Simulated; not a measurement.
# Ni4Pt4O4H4, PBE +U: a self-consistent calculation at fixed positions

Program: an electronic-structure code (development build), plane waves with its own PAW datasets. The cell is a known structure type with other elements put in, at an estimated volume. It was generated, and needn't be a real material.

## Input

Lengths are in Å, energies in eV and positions fractional. Keys for the starting density, mixing and convergence are left out.

```yaml
crystal:
  lattice:
    - [5.45974602, 0.0, 0.0]
    - [0.0, 6.5669383, 0.0]
    - [-2.03353676, 0.0, 4.8140624]
  atoms:
    - { symbol: Ni, position: [0.3721, 0.38357, 0.7381], spin: 2.0 }
    - { symbol: Ni, position: [0.1279, 0.88357, 0.2619], spin: -2.0 }
    - { symbol: Ni, position: [0.6279, 0.61643, 0.2619], spin: 2.0 }
    - { symbol: Ni, position: [0.8721, 0.11643, 0.7381], spin: -2.0 }
    - { symbol: Pt, position: [0.25725, 0.1225, 0.99112] }
    - { symbol: Pt, position: [0.24275, 0.6225, 0.00888] }
    - { symbol: Pt, position: [0.74275, 0.8775, 0.00888] }
    - { symbol: Pt, position: [0.75725, 0.3775, 0.99112] }
    - { symbol: O, position: [0.1611, 0.36452, 0.1783] }
    - { symbol: O, position: [0.3389, 0.86452, 0.8217] }
    - { symbol: O, position: [0.8389, 0.63548, 0.8217] }
    - { symbol: O, position: [0.6611, 0.13548, 0.1783] }
    - { symbol: H, position: [0.208722, 0.370302, 0.383113] }
    - { symbol: H, position: [0.291278, 0.870302, 0.616887] }
    - { symbol: H, position: [0.791278, 0.629698, 0.616887] }
    - { symbol: H, position: [0.708722, 0.129698, 0.383113] }
kpoints:
  mp_grid: { grid: [4, 3, 4], shift: [0.0, 0.0, 0.0] }
magnetization:
  spin_polarized: true
scf:
  occupations: { method: fermi_dirac }
hamiltonian:
  pseudopotentials: { kind: paw }
  xc: pbe
  hubbard:
    projectors: all-electron-ortho-atomic
    sites: [{ species: Ni, l: d, u: 7.11, j: 0.88 }]
basis:
  ecutwfc: 420
```

## Result

- Free energy: -75753.4017 eV per cell, -4734.5876 eV per atom (its zero depends on the PAW datasets)
- Energy extrapolated to zero smearing: -75753.3051 eV per cell
- Valence electrons: 172
- k-points at the start of the run: 26
- Spin: collinear
- Total spin moment of the cell: about 0.0 μB

Electrons near each atom are the smooth valence density's integral over a sphere (radii in Å: Ni 1.38, Pt 1.40, O 0.95, H 0.66). The spheres may overlap, only waves up to 11 Å⁻¹ are summed, and the values aren't ionic charges. The spin moments are the program's own, from other spheres that don't overlap.

| Atom | Electrons | Spin moment, μB |
|---|---|---|
| Ni 1 | 18.49 | 0.82 |
| Ni 2 | 18.49 | -0.82 |
| Ni 3 | 18.49 | 0.82 |
| Ni 4 | 18.49 | -0.82 |
| Pt 5 | 17.78 | -0.05 |
| Pt 6 | 17.78 | 0.05 |
| Pt 7 | 17.78 | -0.05 |
| Pt 8 | 17.78 | 0.05 |
| O 9 | 5.90 | 0.00 |
| O 10 | 5.90 | 0.00 |
| O 11 | 5.90 | 0.00 |
| O 12 | 5.90 | 0.00 |
| H 13 | 1.03 | 0.00 |
| H 14 | 1.03 | 0.00 |
| H 15 | 1.03 | 0.00 |
| H 16 | 1.03 | 0.00 |

Long-wave Fourier components of the smooth valence density, as its integral over the cell times exp(-iG·r), in electrons:

| h k l | d, Å | Re | Im |
|---|---|---|---|
| 0 0 1 | 4.814 | 60.2 | 0.00 |
| 1 1 0 | 3.993 | 22.5 | 0.00 |
| 1 -1 0 | 3.993 | 22.5 | 0.00 |
| 0 1 1 | 3.883 | 27.7 | 0.00 |
| 0 1 -1 | 3.883 | -27.7 | 0.00 |
| 1 1 -1 | 3.683 | 12.4 | 0.00 |
| 1 -1 -1 | 3.683 | 12.4 | 0.00 |
| 0 2 0 | 3.284 | 5.02 | 0.00 |
| 1 2 0 | 2.749 | 13.2 | 0.00 |
| 1 -2 0 | 2.749 | -13.2 | 0.00 |
| 0 2 1 | 2.713 | 0.05 | 0.00 |
| 0 2 -1 | 2.713 | 0.05 | 0.00 |
| 2 0 -1 | 2.702 | 25.0 | 0.00 |
| 1 1 1 | 2.692 | -22.1 | 0.00 |

This state isn't known to be the ground state.
